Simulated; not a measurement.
# LuSn2, HSE06: a self-consistent calculation at fixed positions

Program: an electronic-structure code (development build), plane waves with its own PAW datasets. The cell is a known structure type with other elements put in, at an estimated volume. It was generated, and needn't be a real material.

## Input

Lengths are in Å, energies in eV and positions fractional. Keys for the starting density, mixing and convergence are left out.

```yaml
crystal:
  lattice:
    - [0.0, 3.585303, 0.0]
    - [3.585303, 0.0, 0.0]
    - [1.792652, 1.792652, -6.346183]
  atoms:
    - { symbol: Lu, position: [0.0, 0.0, 0.0] }
    - { symbol: Sn, position: [0.333, 0.333, 0.334] }
    - { symbol: Sn, position: [0.667, 0.667, 0.666] }
kpoints:
  mp_grid: { grid: [3, 3, 2], shift: [0, 0, 0] }
magnetization:
  spin_polarized: false
scf:
  occupations: { method: fermi_dirac }
hamiltonian:
  pseudopotentials: { kind: paw }
  xc: hse06
basis:
  ecutwfc: 420
```

## Result

The hybrid ran on the mesh above. Its free energy and density were then corrected to a 5×5×3 mesh, by adding the change that a PBE run showed between the two meshes.

- Free energy: -26789.7007 eV per cell, -8929.9002 eV per atom (its zero depends on the PAW datasets)
- Valence electrons: 53
- k-points at the start of the run: 8
- Spin: not polarised

Electrons near each atom are the smooth valence density's integral over a sphere (radii in Å: Lu 1.40, Sn 1.40). The spheres may overlap, only waves up to 11 Å⁻¹ are summed, and the values aren't ionic charges.

| Atom | Electrons |
|---|---|
| Lu 1 | 22.74 |
| Sn 2 | 12.16 |
| Sn 3 | 12.16 |

Long-wave Fourier components of the smooth valence density, as the integral over the cell of the density times exp(-iG·r), in electrons:

| h k l | d, Å | Re | Im |
|---|---|---|---|
| 0 0 1 | 6.346 | 10.3 | 0.00 |
| 0 1 0 | 3.450 | 9.33 | 0.00 |
| 0 1 1 | 3.450 | 9.34 | 0.00 |
| 1 0 0 | 3.450 | 9.33 | 0.00 |
| 1 0 1 | 3.450 | 9.34 | 0.00 |
| 0 0 2 | 3.173 | 9.22 | 0.00 |
| 0 1 -1 | 2.735 | 31.1 | 0.00 |
| 0 1 2 | 2.735 | 31.1 | 0.00 |
| 1 0 2 | 2.735 | 31.1 | 0.00 |
| 1 0 -1 | 2.735 | 31.1 | 0.00 |
| 1 1 1 | 2.535 | 29.1 | 0.00 |
| 1 -1 0 | 2.535 | 29.1 | 0.00 |
| 1 -1 1 | 2.354 | 8.10 | 0.00 |
| 1 1 0 | 2.354 | 8.10 | 0.00 |

This state isn't known to be the ground state.
